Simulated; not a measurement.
# NiEuLi2S4, r2SCAN +U: a self-consistent calculation at fixed positions

Program: an electronic-structure code (development build), plane waves with its own PAW datasets. The cell is a known structure type with other elements put in, at an estimated volume. It was generated, and needn't be a real material.

## Input

Lengths are in Å, energies in eV and positions fractional. Keys for the starting density, mixing and convergence are left out.

```yaml
crystal:
  lattice:
    - [-3.25111389, 3.25111389, 3.86579327]
    - [3.25111389, -3.25111389, 3.86579327]
    - [3.25111389, 3.25111389, -3.86579327]
  atoms:
    - { symbol: Ni, position: [0.0, 0.0, 0.0], spin: 2.0 }
    - { symbol: Eu, position: [0.5, 0.5, 0.0], spin: 7.0 }
    - { symbol: Li, position: [0.25, 0.75, 0.5] }
    - { symbol: Li, position: [0.75, 0.25, 0.5] }
    - { symbol: S, position: [0.03526, 0.03526, 0.4132] }
    - { symbol: S, position: [0.96474, 0.37794, 0.0] }
    - { symbol: S, position: [0.62206, 0.62206, 0.5868] }
    - { symbol: S, position: [0.37794, 0.96474, 0.0] }
kpoints:
  mp_grid: { grid: [4, 4, 4], shift: [0.5, 0.5, 0.5] }
magnetization:
  spin_polarized: true
scf:
  occupations: { method: gaussian, width: 0.2833 }
hamiltonian:
  pseudopotentials: { kind: paw }
  xc: r2scan
  hubbard:
    projectors: atomic
    sites:
      - { species: Eu, l: f, u: 5.32, j: 0.69 }
      - { species: Ni, l: d, u: 5.78, j: 0.47 }
total_charge: -1
basis:
  ecutwfc: 500
```

## Result

- Free energy: -18660.4287 eV per cell, -2332.5536 eV per atom (its zero depends on the PAW datasets)
- Energy extrapolated to zero smearing: -18660.3384 eV per cell
- Valence electrons: 66
- k-points at the start of the run: 32 (the crystal's symmetry wasn't imposed)
- Spin: collinear
- Total spin moment of the cell: about 8.3 μB

Electrons near each atom are the smooth valence density's integral over a sphere (radii in Å: Ni 1.38, Eu 1.40, Li 1.40, S 1.32). The spheres may overlap, only waves up to 11 Å⁻¹ are summed, and the values aren't ionic charges. The spin moments are the program's own, from other spheres that don't overlap.

| Atom | Electrons | Spin moment, μB |
|---|---|---|
| Ni 1 | 17.42 | 1.68 |
| Eu 2 | 14.75 | 6.73 |
| Li 3 | 2.98 | 0.00 |
| Li 4 | 2.98 | 0.00 |
| S 5 | 5.43 | -0.06 |
| S 6 | 5.43 | -0.06 |
| S 7 | 5.43 | -0.06 |
| S 8 | 5.43 | -0.06 |

Long-wave Fourier components of the smooth valence density, as its integral over the cell times exp(-iG·r), in electrons:

| h k l | d, Å | Re | Im |
|---|---|---|---|
| 0 1 0 | 4.976 | 4.96 | 0.00 |
| 0 1 -1 | 4.976 | 4.96 | 0.00 |
| 1 0 0 | 4.976 | 4.96 | 0.03 |
| 1 0 -1 | 4.976 | 4.96 | 0.03 |
| 0 0 1 | 4.598 | 25.1 | 0.00 |
| 1 -1 0 | 4.598 | 25.1 | 0.03 |
| 1 1 -1 | 3.866 | 13.9 | 0.02 |
| 1 -1 -1 | 3.251 | 17.6 | 0.03 |
| 1 -1 1 | 3.251 | 17.6 | 0.03 |
| 0 2 -1 | 2.959 | 26.3 | 8.15 |
| 1 1 0 | 2.959 | 26.3 | -8.13 |
| 1 1 -2 | 2.959 | 26.3 | -8.13 |
| 2 0 -1 | 2.959 | 26.2 | 8.21 |
| 1 -2 0 | 2.722 | 2.87 | -3.89 |

This state isn't known to be the ground state.
